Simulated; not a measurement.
# Sb2Te4Sn, a composed functional: a self-consistent calculation at fixed positions

Program: an electronic-structure code (development build), plane waves with its own PAW datasets. The cell matches entry 1541874 of the Crystallography Open Database, at 0.980 times its volume per atom.

## Input

Lengths are in Å, energies in eV and positions fractional. Keys for the starting density, mixing and convergence are left out.

```yaml
crystal:
  lattice:
    - [4.280777, 0.0, 0.0]
    - [-2.140389, 3.707262, 0.0]
    - [-2.140389, 1.235754, 13.805755]
  atoms:
    - { symbol: Sb, position: [0.432, 0.568, 0.296] }
    - { symbol: Sb, position: [0.568, 0.432, 0.704] }
    - { symbol: Te, position: [0.146, 0.854, 0.438] }
    - { symbol: Te, position: [0.854, 0.146, 0.562] }
    - { symbol: Sn, position: [0.0, 0.0, 0.0] }
    - { symbol: Te, position: [0.284, 0.716, 0.852] }
    - { symbol: Te, position: [0.716, 0.284, 0.148] }
kpoints:
  mp_grid: { grid: [5, 5, 2], shift: [0.5, 0.5, 0.5] }
magnetization:
  spin_polarized: false
scf:
  occupations: { method: fermi_dirac }
  lower_state_search: "off"
hamiltonian:
  pseudopotentials: { kind: paw }
  xc: { exchange: { rpw86: 0.85, pbe: 0.15 }, correlation: lyp }
basis:
  ecutwfc: 420
```

## Result

- Free energy: -47187.7403 eV per cell, -6741.1058 eV per atom (its zero depends on the PAW datasets)
- Energy extrapolated to zero smearing: -47187.7162 eV per cell
- Valence electrons: 108
- k-points at the start of the run: 15
- Spin: not polarised

Electrons near each atom are the smooth valence density's integral over a sphere (radii in Å: Sb 1.40, Te 1.40, Sn 1.40). The spheres may overlap, only waves up to 11 Å⁻¹ are summed, and the values aren't ionic charges.

| Atom | Electrons |
|---|---|
| Sb 1 | 12.94 |
| Sb 2 | 12.94 |
| Te 3 | 14.11 |
| Te 4 | 14.11 |
| Sn 5 | 12.09 |
| Te 6 | 14.10 |
| Te 7 | 14.10 |

Long-wave Fourier components of the smooth valence density, as its integral over the cell times exp(-iG·r), in electrons:

| h k l | d, Å | Re | Im |
|---|---|---|---|
| 0 0 1 | 13.806 | -4.87 | 0.00 |
| 0 0 2 | 6.903 | 2.18 | 0.00 |
| 0 0 3 | 4.602 | -4.72 | 0.00 |
| 0 1 0 | 3.692 | -0.53 | 0.00 |
| 1 -1 -1 | 3.692 | -0.52 | 0.00 |
| 1 0 0 | 3.692 | -0.53 | 0.00 |
| 0 1 1 | 3.649 | -2.76 | 0.00 |
| 1 -1 0 | 3.649 | -2.77 | 0.00 |
| 1 0 -1 | 3.649 | -2.76 | 0.00 |
| 1 -1 -2 | 3.490 | 2.03 | 0.00 |
| 0 1 -1 | 3.490 | 2.03 | 0.00 |
| 1 0 1 | 3.490 | 2.03 | 0.00 |
| 0 0 4 | 3.451 | -0.56 | 0.00 |
| 1 -1 1 | 3.384 | -1.51 | 0.00 |

This state isn't known to be the ground state.
